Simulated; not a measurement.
# H2O4HoBr, PBE: a self-consistent calculation at fixed positions

Program: an electronic-structure code (development build), plane waves with its own PAW datasets. The cell is a known structure type with other elements put in, then strained and with its atoms displaced. It was generated, and needn't be a real material.

## Input

Lengths are in Å, energies in eV and positions fractional. Keys for the starting density, mixing and convergence are left out.

```yaml
crystal:
  lattice:
    - [3.388867, 0.008436, -0.039191]
    - [0.008436, 3.310051, -0.007098]
    - [-0.092691, -0.016788, 7.935434]
  atoms:
    - { symbol: H, position: [0.508728, 0.501271, 0.726928] }
    - { symbol: H, position: [0.451972, 0.489355, 0.275139] }
    - { symbol: O, position: [0.494222, 0.990991, 0.844008] }
    - { symbol: O, position: [0.000568, 0.536401, 0.841736] }
    - { symbol: O, position: [0.500995, 0.010342, 0.143005] }
    - { symbol: O, position: [0.998132, 0.504503, 0.163006] }
    - { symbol: Ho, position: [0.988172, 0.018703, 0.99234] }
    - { symbol: Br, position: [0.986243, 0.997198, 0.494719] }
kpoints:
  mp_grid: { grid: [5, 5, 3], shift: [0.0, 0.0, 0.0] }
magnetization:
  spin_polarized: false
scf:
  occupations: { method: fermi_dirac }
  lower_state_search: "off"
hamiltonian:
  pseudopotentials: { kind: paw }
  xc: pbe
basis:
  ecutwfc: 420
```

## Result

- Free energy: -16391.6038 eV per cell, -2048.9505 eV per atom (its zero depends on the PAW datasets)
- Energy extrapolated to zero smearing: -16391.4112 eV per cell
- Valence electrons: 54
- k-points at the start of the run: 38
- Spin: not polarised

Electrons near each atom are the smooth valence density's integral over a sphere (radii in Å: H 0.66, O 0.95, Ho 1.40, Br 1.40). The spheres may overlap, only waves up to 11 Å⁻¹ are summed, and the values aren't ionic charges.

| Atom | Electrons |
|---|---|
| H 1 | 0.33 |
| H 2 | 0.33 |
| O 3 | 5.55 |
| O 4 | 5.58 |
| O 5 | 5.53 |
| O 6 | 5.49 |
| Ho 7 | 20.12 |
| Br 8 | 5.79 |

Long-wave Fourier components of the smooth valence density, as its integral over the cell times exp(-iG·r), in electrons:

| h k l | d, Å | Re | Im |
|---|---|---|---|
| 0 0 1 | 7.934 | 25.9 | 0.91 |
| 0 0 2 | 3.967 | 11.3 | 1.69 |
| 1 0 0 | 3.388 | 17.0 | 1.15 |
| 0 1 0 | 3.310 | 16.8 | -0.52 |
| 1 0 -1 | 3.142 | 10.5 | 0.46 |
| 1 0 1 | 3.090 | 10.4 | 1.00 |
| 0 1 -1 | 3.059 | 12.5 | -2.01 |
| 0 1 1 | 3.050 | 10.2 | -0.16 |
| 0 0 3 | 2.645 | -5.06 | 1.00 |
| 1 0 -2 | 2.606 | 13.6 | -0.42 |
| 1 0 2 | 2.547 | 13.6 | 2.74 |
| 0 1 -2 | 2.547 | 16.4 | -2.81 |
| 0 1 2 | 2.536 | 14.3 | -0.73 |
| 1 1 0 | 2.374 | -1.19 | 0.61 |

This state isn't known to be the ground state.
